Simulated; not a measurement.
# ClH3Ba2, ωPBEh: a self-consistent calculation at fixed positions

Program: an electronic-structure code (development build), plane waves with its own PAW datasets. The cell is a known structure type with other elements put in, at an estimated volume. It was generated, and needn't be a real material.

## Input

Lengths are in Å, energies in eV and positions fractional. Keys for the starting density, mixing and convergence are left out.

```yaml
crystal:
  lattice:
    - [2.178814, 3.773816, 0.0]
    - [-2.178814, 3.773816, 0.0]
    - [0.0, 0.0, 7.389515]
  atoms:
    - { symbol: Cl, position: [0.0, 0.0, 0.5] }
    - { symbol: H, position: [0.3333, 0.3334, 0.1455] }
    - { symbol: H, position: [0.6667, 0.6666, 0.8545] }
    - { symbol: H, position: [0.0, 0.0, 0.0] }
    - { symbol: Ba, position: [0.3333, 0.3334, 0.80057] }
    - { symbol: Ba, position: [0.6667, 0.6666, 0.19943] }
kpoints:
  mp_grid: { grid: [3, 3, 2], shift: [0, 0, 0] }
magnetization:
  spin_polarized: false
scf:
  occupations: { method: fermi_dirac }
hamiltonian:
  pseudopotentials: { kind: paw }
  xc: wpbeh
basis:
  ecutwfc: 420
```

## Result

The hybrid ran on the mesh above. Its free energy and density were then corrected to a 5×5×3 mesh, by adding the change that a PBE run showed between the two meshes.

- Free energy: -13035.4898 eV per cell, -2172.5816 eV per atom (its zero depends on the PAW datasets)
- Valence electrons: 30
- k-points at the start of the run: 8
- Spin: not polarised

Electrons near each atom are the smooth valence density's integral over a sphere (radii in Å: Cl 1.28, H 0.66, Ba 1.40). The spheres may overlap, only waves up to 11 Å⁻¹ are summed, and the values aren't ionic charges.

| Atom | Electrons |
|---|---|
| Cl 1 | 6.23 |
| H 2 | 0.67 |
| H 3 | 0.67 |
| H 4 | 0.61 |
| Ba 5 | 7.35 |
| Ba 6 | 7.35 |

Long-wave Fourier components of the smooth valence density, as its integral over the cell times exp(-iG·r), in electrons:

| h k l | d, Å | Re | Im |
|---|---|---|---|
| 0 0 1 | 7.389 | 1.08 | 0.00 |
| 0 1 0 | 3.774 | -0.24 | 0.00 |
| 1 0 0 | 3.774 | -0.24 | 0.00 |
| 1 1 0 | 3.774 | -0.24 | 0.00 |
| 0 0 2 | 3.695 | -2.68 | 0.00 |
| 0 1 1 | 3.361 | 0.48 | 0.00 |
| 0 1 -1 | 3.361 | -10.6 | 0.00 |
| 1 1 1 | 3.361 | -10.6 | 0.00 |
| 1 1 -1 | 3.361 | 0.48 | 0.00 |
| 1 0 1 | 3.361 | 0.48 | 0.00 |
| 1 0 -1 | 3.361 | -10.6 | 0.00 |
| 0 1 2 | 2.640 | 7.33 | 0.00 |
| 0 1 -2 | 2.640 | 4.53 | 0.00 |
| 1 1 2 | 2.640 | 4.52 | 0.00 |

This state isn't known to be the ground state.
